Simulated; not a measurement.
# Hg2Na, r2SCAN: a self-consistent calculation at fixed positions

Program: an electronic-structure code (development build), plane waves with its own PAW datasets. The cell matches entry 2310236 of the Crystallography Open Database, at 1.001 times its volume per atom.

## Input

Lengths are in Å, energies in eV and positions fractional. Keys for the starting density, mixing and convergence are left out.

```yaml
crystal:
  lattice:
    - [2.515514, 4.356997, 0.0]
    - [-2.515514, 4.356997, 0.0]
    - [0.0, 0.0, 3.231703]
  atoms:
    - { symbol: Hg, position: [0.3333, 0.3334, 0.5] }
    - { symbol: Hg, position: [0.6666, 0.6667, 0.5] }
    - { symbol: Na, position: [0.0, 0.0, 0.0] }
kpoints:
  mp_grid: { grid: [4, 4, 6], shift: [0.0, 0.0, 0.0] }
magnetization:
  spin_polarized: false
scf:
  occupations: { method: methfessel_paxton, width: 0.0163 }
  lower_state_search: "off"
hamiltonian:
  pseudopotentials: { kind: paw }
  xc: r2scan
basis:
  ecutwfc: 500
```

## Result

- Free energy: -29145.0776 eV per cell, -9715.0259 eV per atom (its zero depends on the PAW datasets)
- Energy extrapolated to zero smearing: -29145.0776 eV per cell
- Valence electrons: 49
- k-points at the start of the run: 28
- Spin: not polarised

Electrons near each atom are the smooth valence density's integral over a sphere (radii in Å: Hg 1.40, Na 1.40). The spheres may overlap, only waves up to 11 Å⁻¹ are summed, and the values aren't ionic charges.

| Atom | Electrons |
|---|---|
| Hg 1 | 18.62 |
| Hg 2 | 18.62 |
| Na 3 | 8.26 |

Long-wave Fourier components of the smooth valence density, as its integral over the cell times exp(-iG·r), in electrons:

| h k l | d, Å | Re | Im |
|---|---|---|---|
| 1 0 0 | 4.357 | -8.30 | 0.00 |
| 0 1 0 | 4.357 | -8.30 | 0.00 |
| 1 1 0 | 4.357 | -8.28 | 0.00 |
| 0 0 1 | 3.232 | -19.7 | 0.00 |
| 1 0 1 | 2.596 | 17.1 | 0.00 |
| 1 0 -1 | 2.596 | 17.1 | 0.00 |
| 0 1 1 | 2.596 | 17.1 | 0.00 |
| 0 1 -1 | 2.596 | 17.1 | 0.00 |
| 1 1 1 | 2.596 | 17.1 | 0.00 |
| 1 1 -1 | 2.596 | 17.1 | 0.00 |
| 1 -1 0 | 2.515 | 27.2 | 0.01 |
| 2 1 0 | 2.515 | 27.2 | 0.01 |
| 1 2 0 | 2.515 | 27.2 | -0.01 |
| 2 0 0 | 2.179 | -3.15 | -0.01 |

This state isn't known to be the ground state.
